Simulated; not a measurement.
# F6LiMnCe2, PBE +U: a self-consistent calculation at fixed positions

Program: an electronic-structure code (development build), plane waves with its own PAW datasets. The cell is a known structure type with other elements put in, at an estimated volume. It was generated, and needn't be a real material.

## Input

Lengths are in Å, energies in eV and positions fractional. Keys for the starting density, mixing and convergence are left out.

```yaml
crystal:
  lattice:
    - [0.0, 4.09875411, 4.09875411]
    - [4.09875411, 0.0, 4.09875411]
    - [4.09875411, 4.09875411, 0.0]
  atoms:
    - { symbol: F, position: [0.785, 0.215, 0.215] }
    - { symbol: F, position: [0.215, 0.785, 0.215] }
    - { symbol: F, position: [0.215, 0.785, 0.785] }
    - { symbol: F, position: [0.785, 0.215, 0.785] }
    - { symbol: F, position: [0.215, 0.215, 0.785] }
    - { symbol: F, position: [0.785, 0.785, 0.215] }
    - { symbol: Li, position: [0.5, 0.5, 0.5] }
    - { symbol: Mn, position: [0.0, 0.0, 0.0], spin: 4.5 }
    - { symbol: Ce, position: [0.25, 0.25, 0.25], spin: 1.0 }
    - { symbol: Ce, position: [0.75, 0.75, 0.75], spin: 1.0 }
kpoints:
  mp_grid: { grid: [4, 4, 4], shift: [0.0, 0.0, 0.0] }
magnetization:
  spin_polarized: true
scf:
  occupations: { method: cold, width: 0.0728 }
hamiltonian:
  pseudopotentials: { kind: paw }
  xc: pbe
  hubbard:
    projectors: all-electron-ortho-atomic
    sites:
      - { species: Ce, l: f, u_eff: 3.05 }
      - { species: Mn, l: d, u_eff: 4.16 }
basis:
  ecutwfc: 420
```

## Result

- Free energy: -22104.4807 eV per cell, -2210.4481 eV per atom (its zero depends on the PAW datasets)
- Energy extrapolated to zero smearing: -22104.4809 eV per cell
- Valence electrons: 84
- k-points at the start of the run: 36 (the crystal's symmetry wasn't imposed)
- Spin: collinear
- Total spin moment of the cell: about 9.9 μB

Electrons near each atom are the smooth valence density's integral over a sphere (radii in Å: F 0.96, Li 1.40, Mn 1.40, Ce 1.40). The spheres may overlap, only waves up to 11 Å⁻¹ are summed, and the values aren't ionic charges. The spin moments are the program's own, from other spheres that don't overlap.

| Atom | Electrons | Spin moment, μB |
|---|---|---|
| F 1 | 6.81 | 0.06 |
| F 2 | 6.81 | 0.06 |
| F 3 | 6.81 | 0.06 |
| F 4 | 6.81 | 0.06 |
| F 5 | 6.81 | 0.06 |
| F 6 | 6.81 | 0.06 |
| Li 7 | 2.56 | 0.06 |
| Mn 8 | 17.75 | 3.58 |
| Ce 9 | 9.41 | 1.80 |
| Ce 10 | 9.41 | 1.80 |

Long-wave Fourier components of the smooth valence density, as its integral over the cell times exp(-iG·r), in electrons:

| h k l | d, Å | Re | Im |
|---|---|---|---|
| 0 0 1 | 4.733 | 18.7 | 0.00 |
| 0 1 0 | 4.733 | 18.7 | 0.00 |
| 1 0 0 | 4.733 | 18.7 | 0.00 |
| 1 1 1 | 4.733 | 18.7 | 0.00 |
| 0 1 1 | 4.099 | 13.6 | 0.00 |
| 1 0 1 | 4.099 | 13.6 | 0.00 |
| 1 1 0 | 4.099 | 13.6 | 0.00 |
| 0 1 -1 | 2.898 | 12.2 | 0.00 |
| 1 0 -1 | 2.898 | 12.2 | 0.00 |
| 1 1 2 | 2.898 | 12.2 | 0.00 |
| 1 2 1 | 2.898 | 12.2 | 0.00 |
| 1 -1 0 | 2.898 | 12.2 | 0.00 |
| 2 1 1 | 2.898 | 12.2 | 0.00 |
| 1 1 -1 | 2.472 | 5.81 | 0.02 |

A later search on this cell and these settings reached a state 10 meV per atom lower, so the state above isn't the ground state. An open f shell has many self-consistent states, and a run often ends in a higher one.
